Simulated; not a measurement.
# NdCa7F16, r2SCAN: a self-consistent calculation at fixed positions

Program: an electronic-structure code (development build), plane waves with its own PAW datasets. The cell is a crystal's, with a point defect. It was generated, and needn't be a real material.

## Input

Lengths are in Å, energies in eV and positions fractional. Keys for the starting density, mixing and convergence are left out.

```yaml
crystal:
  lattice:
    - [0.0, 5.41298317, 5.41298317]
    - [5.41298317, 0.0, 5.41298317]
    - [5.41298317, 5.41298317, 0.0]
  atoms:
    - { symbol: Nd, position: [0.0, 0.0, 0.0], spin: 4.0 }
    - { symbol: Ca, position: [0.0, 0.0, 0.5] }
    - { symbol: Ca, position: [0.0, 0.5, 0.0] }
    - { symbol: Ca, position: [0.0, 0.5, 0.5] }
    - { symbol: Ca, position: [0.5, 0.0, 0.0] }
    - { symbol: Ca, position: [0.5, 0.0, 0.5] }
    - { symbol: Ca, position: [0.5, 0.5, 0.0] }
    - { symbol: Ca, position: [0.5, 0.5, 0.5] }
    - { symbol: F, position: [0.131965854, 0.131965854, 0.131965854] }
    - { symbol: F, position: [0.131965854, 0.131965854, 0.604102437] }
    - { symbol: F, position: [0.131965854, 0.604102437, 0.131965854] }
    - { symbol: F, position: [0.125, 0.625, 0.625] }
    - { symbol: F, position: [0.604102437, 0.131965854, 0.131965854] }
    - { symbol: F, position: [0.625, 0.125, 0.625] }
    - { symbol: F, position: [0.625, 0.625, 0.125] }
    - { symbol: F, position: [0.625, 0.625, 0.625] }
    - { symbol: F, position: [0.375, 0.375, 0.375] }
    - { symbol: F, position: [0.375, 0.375, 0.875] }
    - { symbol: F, position: [0.375, 0.875, 0.375] }
    - { symbol: F, position: [0.395897563, 0.868034146, 0.868034146] }
    - { symbol: F, position: [0.875, 0.375, 0.375] }
    - { symbol: F, position: [0.868034146, 0.395897563, 0.868034146] }
    - { symbol: F, position: [0.868034146, 0.868034146, 0.395897563] }
    - { symbol: F, position: [0.868034146, 0.868034146, 0.868034146] }
kpoints:
  mp_grid: { grid: [3, 3, 3], shift: [0.0, 0.0, 0.0] }
magnetization:
  spin_polarized: true
scf:
  occupations: { method: fermi_dirac }
hamiltonian:
  pseudopotentials: { kind: paw }
  xc: r2scan
basis:
  ecutwfc: 500
```

## Result

- Free energy: -33107.2480 eV per cell, -1379.4687 eV per atom (its zero depends on the PAW datasets)
- Energy extrapolated to zero smearing: -33107.2200 eV per cell
- Valence electrons: 196
- k-points at the start of the run: 14 (the crystal's symmetry wasn't imposed)
- Spin: collinear
- Total spin moment of the cell: about 4.0 μB

Electrons near each atom are the smooth valence density's integral over a sphere (radii in Å: Nd 1.40, Ca 1.40, F 0.96). The spheres may overlap, only waves up to 11 Å⁻¹ are summed, and the values aren't ionic charges. The spin moments are the program's own, from other spheres that don't overlap.

| Atom | Electrons | Spin moment, μB |
|---|---|---|
| Nd 1 | 11.72 | 3.66 |
| Ca 2 | 8.57 | 0.00 |
| Ca 3 | 8.57 | 0.00 |
| Ca 4 | 8.57 | 0.00 |
| Ca 5 | 8.57 | 0.00 |
| Ca 6 | 8.57 | 0.00 |
| Ca 7 | 8.57 | 0.00 |
| Ca 8 | 8.53 | 0.00 |
| F 9 | 6.79 | 0.00 |
| F 10 | 6.79 | 0.00 |
| F 11 | 6.79 | 0.00 |
| F 12 | 6.78 | 0.00 |
| F 13 | 6.79 | 0.00 |
| F 14 | 6.78 | 0.00 |
| F 15 | 6.78 | 0.00 |
| F 16 | 6.78 | 0.00 |
| F 17 | 6.78 | 0.00 |
| F 18 | 6.78 | 0.00 |
| F 19 | 6.78 | 0.00 |
| F 20 | 6.79 | 0.00 |
| F 21 | 6.78 | 0.00 |
| F 22 | 6.79 | 0.00 |
| F 23 | 6.79 | 0.00 |
| F 24 | 6.79 | 0.00 |

Long-wave Fourier components of the smooth valence density, as its integral over the cell times exp(-iG·r), in electrons:

| h k l | d, Å | Re | Im |
|---|---|---|---|
| 0 0 1 | 6.250 | 0.54 | 0.00 |
| 0 1 0 | 6.250 | 0.56 | 0.00 |
| 1 0 0 | 6.250 | 0.54 | 0.00 |
| 1 1 1 | 6.250 | 0.54 | 0.00 |
| 0 1 1 | 5.413 | -1.87 | 0.00 |
| 1 0 1 | 5.413 | -1.87 | 0.00 |
| 1 1 0 | 5.413 | -1.87 | 0.00 |
| 0 1 -1 | 3.828 | 2.40 | 0.00 |
| 1 0 -1 | 3.828 | 2.38 | 0.00 |
| 1 1 2 | 3.828 | 2.38 | 0.00 |
| 1 2 1 | 3.828 | 2.40 | 0.00 |
| 1 -1 0 | 3.828 | 2.40 | 0.00 |
| 2 1 1 | 3.828 | 2.38 | 0.00 |
| 1 1 -1 | 3.264 | 1.14 | 0.00 |

This state isn't known to be the ground state. An open f shell has many self-consistent states, and a run often ends in a higher one.
